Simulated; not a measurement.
# O4Rh2, LDA: a self-consistent calculation at fixed positions

Program: an electronic-structure code (development build), plane waves with its own PAW datasets. The cell is strained, with displaced atoms. It was generated, and needn't be a real material.

## Input

Lengths are in Å, energies in eV and positions fractional. Keys for the starting density, mixing and convergence are left out.

```yaml
crystal:
  lattice:
    - [4.360626, -0.085185, -0.032902]
    - [-0.085185, 4.355734, 0.021047]
    - [-0.022648, 0.014488, 3.115654]
  atoms:
    - { symbol: O, position: [0.294876, 0.320666, 0.958038] }
    - { symbol: O, position: [0.168853, 0.840222, 0.484309] }
    - { symbol: O, position: [0.710501, 0.661279, 0.951551] }
    - { symbol: O, position: [0.859831, 0.235302, 0.514976] }
    - { symbol: Rh, position: [0.02849, 0.023057, 0.032664], spin: 1, spin_axis: [0.23489, 0.93146, -0.27788] }
    - { symbol: Rh, position: [0.51055, 0.461675, 0.488549], spin: 1, spin_axis: [0.66451, -0.43332, -0.60882] }
kpoints:
  mp_grid: { grid: [4, 4, 6], shift: [0.0, 0.0, 0.5] }
magnetization:
  noncollinear: true
  spin_orbit: false
scf:
  occupations: { method: gaussian, width: 0.0598 }
hamiltonian:
  pseudopotentials: { kind: paw }
  xc: lda
basis:
  ecutwfc: 420
```

## Result

- Free energy: -14771.0408 eV per cell, -2461.8401 eV per atom (its zero depends on the PAW datasets)
- Energy extrapolated to zero smearing: -14771.0373 eV per cell
- Valence electrons: 58
- k-points at the start of the run: 48
- Spin: spinor wavefunctions, with every site's spin moment under 0.01 μB

Electrons near each atom are the smooth valence density's integral over a sphere (radii in Å: O 0.95, Rh 1.40). The spheres may overlap, only waves up to 11 Å⁻¹ are summed, and the values aren't ionic charges.

| Atom | Electrons |
|---|---|
| O 1 | 5.93 |
| O 2 | 5.78 |
| O 3 | 5.68 |
| O 4 | 5.77 |
| Rh 5 | 17.88 |
| Rh 6 | 17.26 |

Long-wave Fourier components of the smooth valence density, as its integral over the cell times exp(-iG·r), in electrons:

| h k l | d, Å | Re | Im |
|---|---|---|---|
| 1 0 0 | 4.358 | 2.90 | -1.91 |
| 0 1 0 | 4.353 | -1.49 | -6.07 |
| 1 -1 0 | 3.142 | 24.5 | -5.10 |
| 0 0 1 | 3.115 | -0.56 | -0.49 |
| 1 1 0 | 3.021 | 22.0 | -4.54 |
| 1 0 -1 | 2.552 | 12.5 | -0.11 |
| 0 1 1 | 2.544 | 11.7 | -1.16 |
| 0 1 -1 | 2.523 | 11.2 | 3.59 |
| 1 0 1 | 2.517 | 10.2 | -3.41 |
| 1 -1 -1 | 2.231 | 11.1 | 2.57 |
| 1 -1 1 | 2.193 | 9.78 | 1.90 |
| 2 0 0 | 2.179 | 6.49 | -3.00 |
| 0 2 0 | 2.177 | 5.66 | 3.30 |
| 1 1 -1 | 2.173 | -10.8 | 1.62 |

This state isn't known to be the ground state.
